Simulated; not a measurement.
# Rb3Au3Sb2, r2SCAN: a self-consistent calculation at fixed positions

Program: an electronic-structure code (development build), plane waves with its own PAW datasets. The cell matches entry 1510512 of the Crystallography Open Database, at 1.024 times its volume per atom.

## Input

Lengths are in Å, energies in eV and positions fractional. Keys for the starting density, mixing and convergence are left out.

```yaml
crystal:
  lattice:
    - [3.246719, 5.62348, 0.0]
    - [-3.246719, 5.62348, 0.0]
    - [-3.246719, 1.87449, 7.286599]
  atoms:
    - { symbol: Rb, position: [0.5, 0.0, 0.5] }
    - { symbol: Rb, position: [0.0813, 0.8374, 0.2439] }
    - { symbol: Rb, position: [0.9187, 0.1626, 0.7561] }
    - { symbol: Au, position: [0.5, 0.5, 0.0] }
    - { symbol: Au, position: [0.0, 0.5, 0.0] }
    - { symbol: Au, position: [0.5, 0.0, 0.0] }
    - { symbol: Sb, position: [0.2471, 0.5058, 0.7413] }
    - { symbol: Sb, position: [0.7529, 0.4942, 0.2587] }
kpoints:
  mp_grid: { grid: [4, 4, 3], shift: [0.0, 0.0, 0.0] }
magnetization:
  spin_polarized: false
scf:
  occupations: { method: fermi_dirac, width: 0.0263 }
  lower_state_search: "off"
hamiltonian:
  pseudopotentials: { kind: paw }
  xc: r2scan
basis:
  ecutwfc: 500
```

## Result

- Free energy: -62327.1529 eV per cell, -7790.8941 eV per atom (its zero depends on the PAW datasets)
- Energy extrapolated to zero smearing: -62327.1529 eV per cell
- Valence electrons: 114
- k-points at the start of the run: 17
- Spin: not polarised

Electrons near each atom are the smooth valence density's integral over a sphere (radii in Å: Rb 1.40, Au 1.40, Sb 1.40). The spheres may overlap, only waves up to 11 Å⁻¹ are summed, and the values aren't ionic charges.

| Atom | Electrons |
|---|---|
| Rb 1 | 7.44 |
| Rb 2 | 7.47 |
| Rb 3 | 7.47 |
| Au 4 | 17.87 |
| Au 5 | 17.87 |
| Au 6 | 17.87 |
| Sb 7 | 13.25 |
| Sb 8 | 13.25 |

Long-wave Fourier components of the smooth valence density, as its integral over the cell times exp(-iG·r), in electrons:

| h k l | d, Å | Re | Im |
|---|---|---|---|
| 0 0 1 | 7.287 | 43.9 | 0.00 |
| 0 1 1 | 5.446 | -10.8 | 0.00 |
| 1 0 0 | 5.446 | -10.8 | 0.00 |
| 1 1 0 | 5.446 | -10.8 | 0.00 |
| 0 1 0 | 5.000 | -27.0 | 0.00 |
| 1 0 -1 | 5.000 | -27.0 | 0.00 |
| 1 1 1 | 5.000 | -27.0 | 0.00 |
| 0 1 2 | 3.919 | 7.74 | 0.00 |
| 1 0 1 | 3.919 | 7.74 | 0.00 |
| 1 1 -1 | 3.919 | 7.74 | 0.00 |
| 0 0 2 | 3.643 | 15.1 | 0.00 |
| 0 1 -1 | 3.452 | -24.1 | 0.00 |
| 1 0 -2 | 3.452 | -24.1 | 0.00 |
| 1 1 2 | 3.452 | -24.1 | 0.00 |

This state isn't known to be the ground state.
